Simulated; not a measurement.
# AsAg2I4Au, PBE: a self-consistent calculation at fixed positions

Program: an electronic-structure code (development build), plane waves with its own PAW datasets. The cell is a crystal's, with a point defect. It was generated, and needn't be a real material.

## Input

Lengths are in Å, energies in eV and positions fractional. Keys for the starting density, mixing and convergence are left out.

```yaml
crystal:
  lattice:
    - [6.41185, 0.009896, 0.003977]
    - [0.009896, 6.404222, 0.016755]
    - [0.003977, 0.016755, 6.408745]
  atoms:
    - { symbol: As, position: [0.995969, 0.008347, 0.004388] }
    - { symbol: Ag, position: [0.01297, 0.501014, 0.501982] }
    - { symbol: Ag, position: [0.496162, 0.998114, 0.49216] }
    - { symbol: I, position: [0.265876, 0.276004, 0.207452] }
    - { symbol: I, position: [0.267325, 0.725231, 0.762266] }
    - { symbol: I, position: [0.71953, 0.726363, 0.216407] }
    - { symbol: I, position: [0.729786, 0.260665, 0.784755] }
    - { symbol: Au, position: [0.269797, 0.679349, 0.202436] }
kpoints:
  mp_grid: { grid: [3, 3, 3], shift: [0.0, 0.5, 0.5] }
magnetization:
  spin_polarized: false
scf:
  occupations: { method: fermi_dirac }
  lower_state_search: "off"
hamiltonian:
  pseudopotentials: { kind: paw }
  xc: pbe
basis:
  ecutwfc: 420
```

## Result

- Free energy: -63236.8010 eV per cell, -7904.6001 eV per atom (its zero depends on the PAW datasets)
- Energy extrapolated to zero smearing: -63236.7407 eV per cell
- Valence electrons: 140
- k-points at the start of the run: 14
- Spin: not polarised

Electrons near each atom are the smooth valence density's integral over a sphere (radii in Å: As 1.40, Ag 1.40, I 1.40, Au 1.40). The spheres may overlap, only waves up to 11 Å⁻¹ are summed, and the values aren't ionic charges.

| Atom | Electrons |
|---|---|
| As 1 | 13.75 |
| Ag 2 | 17.98 |
| Ag 3 | 17.93 |
| I 4 | 15.12 |
| I 5 | 15.08 |
| I 6 | 15.05 |
| I 7 | 15.07 |
| Au 8 | 17.88 |

Long-wave Fourier components of the smooth valence density, as its integral over the cell times exp(-iG·r), in electrons:

| h k l | d, Å | Re | Im |
|---|---|---|---|
| 1 0 0 | 6.412 | 3.48 | -18.5 |
| 0 0 1 | 6.409 | -4.50 | -16.7 |
| 0 1 0 | 6.404 | -1.76 | 14.8 |
| 0 1 1 | 4.542 | 22.2 | 6.51 |
| 1 1 0 | 4.538 | -3.29 | 5.69 |
| 1 0 1 | 4.535 | -3.82 | 1.68 |
| 1 0 -1 | 4.530 | 24.4 | -4.41 |
| 1 -1 0 | 4.524 | -31.2 | 12.4 |
| 0 1 -1 | 4.518 | -4.30 | -5.43 |
| 1 1 1 | 3.712 | 43.8 | 33.4 |
| 1 -1 -1 | 3.701 | 31.2 | 36.4 |
| 1 1 -1 | 3.696 | 39.8 | -32.5 |
| 1 -1 1 | 3.691 | 45.9 | -32.1 |
| 2 0 0 | 3.206 | -16.4 | -0.27 |

This state isn't known to be the ground state.
